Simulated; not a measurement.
# IrLiIn2, PBE: a self-consistent calculation at fixed positions

Program: an electronic-structure code (development build), plane waves with its own PAW datasets. The cell is strained, with displaced atoms. It was generated, and needn't be a real material.

## Input

Lengths are in Å, energies in eV and positions fractional. Keys for the starting density, mixing and convergence are left out.

```yaml
crystal:
  lattice:
    - [-0.049367, 3.302192, 3.185197]
    - [3.165154, -0.011245, 3.147075]
    - [3.110135, 3.20905, 0.043774]
  atoms:
    - { symbol: Ir, position: [0.962839, 0.95943, 0.026896] }
    - { symbol: Li, position: [0.544788, 0.508062, 0.482606] }
    - { symbol: In, position: [0.228903, 0.28265, 0.226601] }
    - { symbol: In, position: [0.754823, 0.773837, 0.74438] }
kpoints:
  mp_grid: { grid: [5, 5, 5], shift: [0.5, 0.5, 0.0] }
magnetization:
  spin_polarized: false
scf:
  occupations: { method: fermi_dirac }
  lower_state_search: "off"
hamiltonian:
  pseudopotentials: { kind: paw }
  xc: pbe
basis:
  ecutwfc: 420
```

## Result

- Free energy: -23336.1246 eV per cell, -5834.0312 eV per atom (its zero depends on the PAW datasets)
- Energy extrapolated to zero smearing: -23336.1059 eV per cell
- Valence electrons: 46
- k-points at the start of the run: 63
- Spin: not polarised

Electrons near each atom are the smooth valence density's integral over a sphere (radii in Å: Ir 1.40, Li 1.40, In 1.40). The spheres may overlap, only waves up to 11 Å⁻¹ are summed, and the values aren't ionic charges.

| Atom | Electrons |
|---|---|
| Ir 1 | 16.19 |
| Li 2 | 3.06 |
| In 3 | 11.72 |
| In 4 | 11.76 |

Long-wave Fourier components of the smooth valence density, as its integral over the cell times exp(-iG·r), in electrons:

| h k l | d, Å | Re | Im |
|---|---|---|---|
| 1 0 0 | 3.749 | 11.1 | 3.49 |
| 0 1 0 | 3.691 | 8.95 | 3.25 |
| 1 1 1 | 3.675 | 7.31 | 4.33 |
| 0 0 1 | 3.608 | 10.5 | -2.15 |
| 1 0 1 | 3.259 | -3.14 | -1.93 |
| 0 1 1 | 3.161 | -3.32 | 2.40 |
| 1 1 0 | 3.143 | -4.58 | 6.28 |
| 1 -1 0 | 2.307 | 19.8 | 2.05 |
| 2 1 1 | 2.292 | 18.5 | 3.13 |
| 0 1 -1 | 2.234 | 18.3 | -0.36 |
| 1 1 2 | 2.233 | 19.1 | 1.46 |
| 1 2 1 | 2.232 | 17.9 | 0.96 |
| 1 0 -1 | 2.226 | 18.6 | 1.61 |
| 2 0 1 | 1.985 | 2.00 | 1.88 |

This state isn't known to be the ground state.
